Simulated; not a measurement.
# Os2La2S2Ni2, r2SCAN +U with spin-orbit coupling: a self-consistent calculation at fixed positions

Program: an electronic-structure code (development build), plane waves with its own PAW datasets. The cell is a known structure type with other elements put in, then strained and with its atoms displaced. It was generated, and needn't be a real material.

## Input

Lengths are in Å, energies in eV and positions fractional. Keys for the starting density, mixing and convergence are left out.

```yaml
crystal:
  lattice:
    - [4.154245, -0.023767, 0.007101]
    - [-0.023767, 4.149964, -0.012078]
    - [0.014545, -0.024738, 8.41446]
  atoms:
    - { symbol: Os, position: [0.747434, 0.753268, 0.436936], spin: 2, spin_axis: [0.99998, -0.00572, 0.00171] }
    - { symbol: Os, position: [0.244886, 0.239252, 0.558001], spin: 2, spin_axis: [0.99998, -0.00572, 0.00171] }
    - { symbol: La, position: [0.239684, 0.242846, 0.168824] }
    - { symbol: La, position: [0.751831, 0.750847, 0.831721] }
    - { symbol: S, position: [0.746063, 0.749374, 0.176861] }
    - { symbol: S, position: [0.238774, 0.238282, 0.81426] }
    - { symbol: Ni, position: [0.731232, 0.250998, 0.500983], spin: 2, spin_axis: [0.99998, -0.00572, 0.00171] }
    - { symbol: Ni, position: [0.231266, 0.752518, 0.503705], spin: 2, spin_axis: [0.99998, -0.00572, 0.00171] }
kpoints:
  mp_grid: { grid: [4, 4, 2], shift: [0.0, 0.0, 0.5] }
magnetization:
  noncollinear: true
  spin_orbit: true
scf:
  occupations: { method: gaussian, width: 0.0255 }
hamiltonian:
  pseudopotentials: { kind: paw_fr }
  xc: r2scan
  hubbard:
    projectors: all-electron-ortho-atomic
    sites: [{ species: Ni, l: d, u: 2.08, j: 0.68 }]
basis:
  ecutwfc: 500
```

## Result

- Free energy: -48744.4987 eV per cell, -6093.0623 eV per atom (its zero depends on the PAW datasets)
- Energy extrapolated to zero smearing: -48744.4974 eV per cell
- Valence electrons: 102
- k-points at the start of the run: 32
- Spin: spinor wavefunctions
- Total spin moment of the cell: about (1.1, 0.0, 0.0) μB

Electrons near each atom are the smooth valence density's integral over a sphere (radii in Å: Os 1.40, La 1.40, S 1.32, Ni 1.38). The spheres may overlap, only waves up to 11 Å⁻¹ are summed, and the values aren't ionic charges. The spin moments are the program's own, under a smooth weight round each atom that overlaps its neighbours', so an atom can show some of a neighbour's spin and they needn't add up to the total.

| Atom | Electrons | Spin moment (x, y, z), μB |
|---|---|---|
| Os 1 | 15.79 | 0.17, 0.00, 0.00 |
| Os 2 | 15.92 | 0.21, 0.00, 0.00 |
| La 3 | 8.21 | 0.04, 0.00, 0.00 |
| La 4 | 8.21 | 0.04, 0.00, 0.00 |
| S 5 | 5.72 | 0.03, 0.00, 0.00 |
| S 6 | 5.75 | 0.03, 0.00, 0.00 |
| Ni 7 | 19.49 | 0.18, 0.00, 0.00 |
| Ni 8 | 19.52 | 0.20, 0.00, 0.00 |

Eigenvalues of the Hubbard occupation matrices (spin and orbital together):

- Ni 7 3d: 0.81 0.82 0.84 0.86 0.87 0.88 0.89 0.90 0.91 0.94
- Ni 8 3d: 0.81 0.83 0.83 0.86 0.87 0.88 0.90 0.91 0.91 0.94

Long-wave Fourier components of the smooth valence density, as its integral over the cell times exp(-iG·r), in electrons:

| h k l | d, Å | Re | Im |
|---|---|---|---|
| 0 0 1 | 8.414 | -48.3 | 0.18 |
| 0 0 2 | 4.207 | 36.5 | -0.61 |
| 1 0 0 | 4.154 | 0.85 | 0.03 |
| 0 1 0 | 4.150 | 1.77 | 0.04 |
| 0 1 -1 | 3.730 | -5.59 | 0.07 |
| 1 0 1 | 3.730 | 5.41 | 0.61 |
| 1 0 -1 | 3.720 | -5.19 | 0.05 |
| 0 1 1 | 3.713 | 3.97 | 0.57 |
| 0 1 -2 | 2.963 | 15.0 | 0.11 |
| 1 0 2 | 2.961 | -15.6 | -0.46 |
| 1 -1 0 | 2.953 | 3.86 | -3.38 |
| 1 0 -2 | 2.951 | 15.3 | 0.18 |
| 0 1 2 | 2.946 | -14.0 | -0.42 |
| 1 1 0 | 2.919 | -3.33 | 1.26 |

This state isn't known to be the ground state.
